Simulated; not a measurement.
# Se6P2Cd2, a composed functional: a self-consistent calculation at fixed positions

Program: an electronic-structure code (development build), plane waves with its own PAW datasets. The cell is a known structure type with other elements put in, at an estimated volume. It was generated, and needn't be a real material.

## Input

Lengths are in Å, energies in eV and positions fractional. Keys for the starting density, mixing and convergence are left out.

```yaml
crystal:
  lattice:
    - [6.500367, 0.0, 0.0]
    - [-3.171383, 5.686157, 0.0]
    - [-2.003656, -2.035201, 6.83651]
  atoms:
    - { symbol: Se, position: [0.0761, 0.3345, 0.1901] }
    - { symbol: Se, position: [0.9239, 0.6655, 0.8099] }
    - { symbol: Se, position: [0.2883, 0.2543, 0.7368] }
    - { symbol: Se, position: [0.7117, 0.7457, 0.2632] }
    - { symbol: Se, position: [0.5024, 0.1401, 0.2804] }
    - { symbol: Se, position: [0.4976, 0.8599, 0.7196] }
    - { symbol: P, position: [0.4546, 0.4375, 0.3312] }
    - { symbol: P, position: [0.5454, 0.5625, 0.6688] }
    - { symbol: Cd, position: [0.8822, 0.2511, 0.661] }
    - { symbol: Cd, position: [0.1178, 0.7489, 0.339] }
kpoints:
  mp_grid: { grid: [2, 2, 2], shift: [0, 0, 0] }
magnetization:
  spin_polarized: false
scf:
  occupations: { method: methfessel_paxton, width: 0.0346 }
hamiltonian:
  pseudopotentials: { kind: paw }
  xc: { preset: r2scan0, exx: 0.21 }
basis:
  ecutwfc: 500
```

## Result

The hybrid ran on the mesh above. Its free energy and density were then corrected to a 4×4×3 mesh, by adding the change that an r2SCAN run showed between the two meshes.

- Free energy: -50922.7088 eV per cell, -5092.2709 eV per atom (its zero depends on the PAW datasets)
- Valence electrons: 146
- k-points at the start of the run: 8
- Spin: not polarised

Electrons near each atom are the smooth valence density's integral over a sphere (radii in Å: Se 1.40, P 1.39, Cd 1.40). The spheres may overlap, only waves up to 11 Å⁻¹ are summed, and the values aren't ionic charges.

| Atom | Electrons |
|---|---|
| Se 1 | 15.20 |
| Se 2 | 15.20 |
| Se 3 | 15.22 |
| Se 4 | 15.22 |
| Se 5 | 15.20 |
| Se 6 | 15.20 |
| P 7 | 5.34 |
| P 8 | 5.34 |
| Cd 9 | 18.65 |
| Cd 10 | 18.65 |

Long-wave Fourier components of the smooth valence density, as the integral over the cell of the density times exp(-iG·r), in electrons:

| h k l | d, Å | Re | Im |
|---|---|---|---|
| 0 0 1 | 6.837 | -20.4 | 0.00 |
| 1 -1 0 | 5.580 | -8.71 | 0.00 |
| 0 1 0 | 5.450 | -3.89 | 0.00 |
| 1 0 0 | 5.269 | 9.05 | 0.00 |
| 1 0 -1 | 5.216 | 10.5 | 0.00 |
| 0 1 -1 | 5.016 | -16.4 | 0.00 |
| 1 -1 -1 | 4.557 | 20.0 | 0.00 |
| 1 -1 1 | 4.122 | -0.76 | 0.00 |
| 0 1 1 | 3.769 | 4.98 | 0.00 |
| 1 0 1 | 3.579 | -1.48 | 0.00 |
| 1 0 -2 | 3.530 | -2.59 | 0.00 |
| 0 0 2 | 3.418 | -76.8 | 0.00 |
| 0 1 -2 | 3.359 | 32.9 | 0.00 |
| 1 1 -1 | 3.285 | -34.4 | 0.00 |

This state isn't known to be the ground state.
